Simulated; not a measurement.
# Li4Zn2Sn2S8, r2SCAN: a self-consistent calculation at fixed positions

Program: an electronic-structure code (development build), plane waves with its own PAW datasets. The cell is a known structure type with other elements put in, at an estimated volume. It was generated, and needn't be a real material.

## Input

Lengths are in Å, energies in eV and positions fractional. Keys for the starting density, mixing and convergence are left out.

```yaml
crystal:
  lattice:
    - [6.352023, 0.0, 0.0]
    - [0.0, 6.680324, 0.0]
    - [-0.006899, 0.0, 7.909052]
  atoms:
    - { symbol: Li, position: [0.375, 0.159, 0.358] }
    - { symbol: Li, position: [0.875, 0.841, 0.858] }
    - { symbol: Li, position: [0.371, 0.6693, 0.092] }
    - { symbol: Li, position: [0.871, 0.3307, 0.592] }
    - { symbol: Zn, position: [0.36664, 0.67509, 0.61002] }
    - { symbol: Zn, position: [0.86664, 0.32491, 0.11002] }
    - { symbol: Sn, position: [0.86643, 0.82667, 0.35889] }
    - { symbol: Sn, position: [0.36643, 0.17333, 0.85889] }
    - { symbol: S, position: [0.48956, 0.8181, 0.36109] }
    - { symbol: S, position: [0.98956, 0.1819, 0.86109] }
    - { symbol: S, position: [0.48933, 0.343, 0.61073] }
    - { symbol: S, position: [0.98933, 0.657, 0.11073] }
    - { symbol: S, position: [0.48955, 0.83501, 0.8544] }
    - { symbol: S, position: [0.98955, 0.16499, 0.3544] }
    - { symbol: S, position: [0.997, 0.67102, 0.60871] }
    - { symbol: S, position: [0.497, 0.32898, 0.10871] }
kpoints:
  mp_grid: { grid: [3, 3, 3], shift: [0.5, 0.5, 0.0] }
magnetization:
  spin_polarized: false
scf:
  occupations: { method: gaussian, width: 0.0622 }
  lower_state_search: "off"
hamiltonian:
  pseudopotentials: { kind: paw }
  xc: r2scan
basis:
  ecutwfc: 500
```

## Result

- Free energy: -26812.4485 eV per cell, -1675.7780 eV per atom (its zero depends on the PAW datasets)
- Energy extrapolated to zero smearing: -26812.4485 eV per cell
- Valence electrons: 112
- k-points at the start of the run: 10
- Spin: not polarised

Electrons near each atom are the smooth valence density's integral over a sphere (radii in Å: Li 1.40, Zn 1.40, Sn 1.40, S 1.32). The spheres may overlap, only waves up to 11 Å⁻¹ are summed, and the values aren't ionic charges.

| Atom | Electrons |
|---|---|
| Li 1 | 2.87 |
| Li 2 | 2.87 |
| Li 3 | 2.94 |
| Li 4 | 2.94 |
| Zn 5 | 11.41 |
| Zn 6 | 11.41 |
| Sn 7 | 12.37 |
| Sn 8 | 12.37 |
| S 9 | 5.43 |
| S 10 | 5.43 |
| S 11 | 5.41 |
| S 12 | 5.41 |
| S 13 | 5.44 |
| S 14 | 5.44 |
| S 15 | 5.43 |
| S 16 | 5.43 |

Long-wave Fourier components of the smooth valence density, as its integral over the cell times exp(-iG·r), in electrons:

| h k l | d, Å | Re | Im |
|---|---|---|---|
| 0 1 0 | 6.680 | 0.53 | 0.00 |
| 0 1 1 | 5.104 | 2.60 | -21.5 |
| 0 1 -1 | 5.104 | -2.60 | -21.5 |
| 1 0 -1 | 4.955 | -17.2 | 17.0 |
| 1 0 1 | 4.950 | 19.0 | -15.0 |
| 1 1 0 | 4.603 | -0.16 | 0.05 |
| 1 -1 0 | 4.603 | 0.16 | -0.05 |
| 1 1 -1 | 3.979 | -7.40 | -6.43 |
| 1 -1 -1 | 3.979 | -7.40 | -6.43 |
| 1 1 1 | 3.977 | -6.09 | -7.93 |
| 1 -1 1 | 3.977 | -6.09 | -7.93 |
| 0 0 2 | 3.954 | 0.10 | 0.50 |
| 0 1 2 | 3.403 | -6.96 | 32.3 |
| 0 1 -2 | 3.403 | -6.96 | -32.3 |

This state isn't known to be the ground state.
